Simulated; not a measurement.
# TeBrCu3S3, a composed functional: a self-consistent calculation at fixed positions

Program: an electronic-structure code (development build), plane waves with its own PAW datasets. The cell is a known structure type with other elements put in, then strained and with its atoms displaced. It was generated, and needn't be a real material.

## Input

Lengths are in Å, energies in eV and positions fractional. Keys for the starting density, mixing and convergence are left out.

```yaml
crystal:
  lattice:
    - [3.544852, 2.09631, 3.30427]
    - [-3.50302, 1.971606, 3.336288]
    - [-0.087081, -4.258181, 3.436875]
  atoms:
    - { symbol: Te, position: [0.220872, 0.238254, 0.244243] }
    - { symbol: Br, position: [0.616793, 0.551325, 0.556321] }
    - { symbol: Cu, position: [0.742942, 0.167419, 0.803359] }
    - { symbol: Cu, position: [0.776364, 0.781392, 0.233483] }
    - { symbol: Cu, position: [0.195255, 0.782842, 0.743487] }
    - { symbol: S, position: [0.972073, 0.498997, 0.943306] }
    - { symbol: S, position: [0.966642, 0.98385, 0.458936] }
    - { symbol: S, position: [0.457946, 0.980231, 0.965011] }
kpoints:
  mp_grid: { grid: [4, 4, 4], shift: [0.0, 0.0, 0.0] }
magnetization:
  spin_polarized: false
scf:
  occupations: { method: fermi_dirac }
  lower_state_search: "off"
hamiltonian:
  pseudopotentials: { kind: paw }
  xc: { exchange: { b88: 0.56, pbe: 0.44 }, correlation: pbe }
basis:
  ecutwfc: 420
```

## Result

- Free energy: -32382.7024 eV per cell, -4047.8378 eV per atom (its zero depends on the PAW datasets)
- Energy extrapolated to zero smearing: -32382.6999 eV per cell
- Valence electrons: 98
- k-points at the start of the run: 36
- Spin: not polarised

Electrons near each atom are the smooth valence density's integral over a sphere (radii in Å: Te 1.40, Br 1.40, Cu 1.40, S 1.32). The spheres may overlap, only waves up to 11 Å⁻¹ are summed, and the values aren't ionic charges.

| Atom | Electrons |
|---|---|
| Te 1 | 14.37 |
| Br 2 | 6.40 |
| Cu 3 | 19.05 |
| Cu 4 | 19.07 |
| Cu 5 | 18.95 |
| S 6 | 5.55 |
| S 7 | 5.89 |
| S 8 | 5.77 |

Long-wave Fourier components of the smooth valence density, as its integral over the cell times exp(-iG·r), in electrons:

| h k l | d, Å | Re | Im |
|---|---|---|---|
| 0 0 1 | 5.424 | 6.66 | 6.61 |
| 1 0 0 | 5.244 | 10.8 | 9.29 |
| 0 1 0 | 5.166 | 15.8 | 8.53 |
| 0 1 1 | 3.968 | 4.65 | -1.13 |
| 1 0 1 | 3.893 | 3.22 | 2.07 |
| 1 1 0 | 3.861 | 2.19 | 9.16 |
| 1 0 -1 | 3.658 | -4.83 | 4.88 |
| 0 1 -1 | 3.548 | 1.14 | -9.07 |
| 1 -1 0 | 3.522 | -0.93 | -1.54 |
| 1 1 1 | 3.357 | -13.5 | 52.7 |
| 1 -1 -1 | 3.001 | -15.4 | 52.2 |
| 1 1 -1 | 2.969 | -1.58 | -43.6 |
| 1 -1 1 | 2.909 | -7.94 | -46.1 |
| 0 0 2 | 2.712 | -39.5 | 5.98 |

This state isn't known to be the ground state.
